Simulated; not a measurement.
# ZrOs, r2SCAN: a self-consistent calculation at fixed positions

Program: an electronic-structure code (development build), plane waves with its own PAW datasets. The cell matches entry 1523503 of the Crystallography Open Database, at 1.012 times its volume per atom.

## Input

Lengths are in Å, energies in eV and positions fractional. Keys for the starting density, mixing and convergence are left out.

```yaml
crystal:
  lattice:
    - [3.275913, 0.0, 0.0]
    - [0.0, 3.275913, 0.0]
    - [0.0, 0.0, 3.275913]
  atoms:
    - { symbol: Zr, position: [0.5, 0.5, 0.5] }
    - { symbol: Os, position: [0.0, 0.0, 0.0] }
kpoints:
  mp_grid: { grid: [6, 6, 6], shift: [0.0, 0.0, 0.0] }
magnetization:
  spin_polarized: false
scf:
  occupations: { method: fermi_dirac }
  lower_state_search: "off"
hamiltonian:
  pseudopotentials: { kind: paw }
  xc: r2scan
basis:
  ecutwfc: 500
```

## Result

- Free energy: -15593.8715 eV per cell, -7796.9358 eV per atom (its zero depends on the PAW datasets)
- Energy extrapolated to zero smearing: -15593.8609 eV per cell
- Valence electrons: 28
- k-points at the start of the run: 20
- Spin: not polarised

Electrons near each atom are the smooth valence density's integral over a sphere (radii in Å: Zr 1.40, Os 1.40). The spheres may overlap, only waves up to 11 Å⁻¹ are summed, and the values aren't ionic charges.

| Atom | Electrons |
|---|---|
| Zr 1 | 10.20 |
| Os 2 | 14.90 |

Long-wave Fourier components of the smooth valence density, as its integral over the cell times exp(-iG·r), in electrons:

| h k l | d, Å | Re | Im |
|---|---|---|---|
| 0 0 1 | 3.276 | 3.41 | 0.00 |
| 0 1 0 | 3.276 | 3.41 | 0.00 |
| 1 0 0 | 3.276 | 3.41 | 0.00 |
| 0 1 1 | 2.316 | 10.6 | 0.00 |
| 0 1 -1 | 2.316 | 10.6 | 0.00 |
| 1 0 1 | 2.316 | 10.6 | 0.00 |
| 1 0 -1 | 2.316 | 10.6 | 0.00 |
| 1 1 0 | 2.316 | 10.6 | 0.00 |
| 1 -1 0 | 2.316 | 10.6 | 0.00 |
| 1 1 1 | 1.891 | 1.71 | 0.00 |
| 1 1 -1 | 1.891 | 1.71 | 0.00 |
| 1 -1 1 | 1.891 | 1.71 | 0.00 |
| 1 -1 -1 | 1.891 | 1.71 | 0.00 |
| 0 0 2 | 1.638 | 5.11 | 0.00 |

This state isn't known to be the ground state.
